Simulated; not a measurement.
# GdN, PBE: a self-consistent calculation at fixed positions

Program: an electronic-structure code (development build), plane waves with its own PAW datasets. The cell is a known structure type with other elements put in, at an estimated volume. It was generated, and needn't be a real material.

## Input

Lengths are in Å, energies in eV and positions fractional. Keys for the starting density, mixing and convergence are left out.

```yaml
crystal:
  lattice:
    - [0.0, 2.48476373, 2.48476373]
    - [2.48476373, 0.0, 2.48476373]
    - [2.48476373, 2.48476373, 0.0]
  atoms:
    - { symbol: Gd, position: [0.0, 0.0, 0.0], spin: 7.0 }
    - { symbol: "N", position: [0.5, 0.5, 0.5] }
kpoints:
  mp_grid: { grid: [6, 6, 6], shift: [0.0, 0.0, 0.0] }
magnetization:
  spin_polarized: true
scf:
  occupations: { method: fermi_dirac, width: 0.0989 }
hamiltonian:
  pseudopotentials: { kind: paw }
  xc: pbe
basis:
  ecutwfc: 420
```

## Result

- Free energy: -9719.3469 eV per cell, -4859.6734 eV per atom (its zero depends on the PAW datasets)
- Energy extrapolated to zero smearing: -9719.3436 eV per cell
- Valence electrons: 23
- k-points at the start of the run: 16
- Spin: collinear
- Total spin moment of the cell: about 7.0 μB

Electrons near each atom are the smooth valence density's integral over a sphere (radii in Å: Gd 1.40, N 1.02). The spheres may overlap, only waves up to 11 Å⁻¹ are summed, and the values aren't ionic charges. The spin moments are the program's own, from other spheres that don't overlap.

| Atom | Electrons | Spin moment, μB |
|---|---|---|
| Gd 1 | 15.85 | 6.86 |
| N 2 | 4.80 | -0.10 |

Long-wave Fourier components of the smooth valence density, as its integral over the cell times exp(-iG·r), in electrons:

| h k l | d, Å | Re | Im |
|---|---|---|---|
| 0 0 1 | 2.869 | 6.66 | 0.00 |
| 0 1 0 | 2.869 | 6.66 | 0.00 |
| 1 0 0 | 2.869 | 6.66 | 0.00 |
| 1 1 1 | 2.869 | 6.66 | 0.00 |
| 0 1 1 | 2.485 | 11.6 | 0.00 |
| 1 0 1 | 2.485 | 11.6 | 0.00 |
| 1 1 0 | 2.485 | 11.6 | 0.00 |
| 0 1 -1 | 1.757 | 6.67 | 0.00 |
| 1 0 -1 | 1.757 | 6.67 | 0.00 |
| 1 1 2 | 1.757 | 6.67 | 0.00 |
| 1 2 1 | 1.757 | 6.67 | 0.00 |
| 1 -1 0 | 1.757 | 6.67 | 0.00 |
| 2 1 1 | 1.757 | 6.67 | 0.00 |
| 0 1 2 | 1.498 | 2.63 | 0.00 |

This state isn't known to be the ground state.
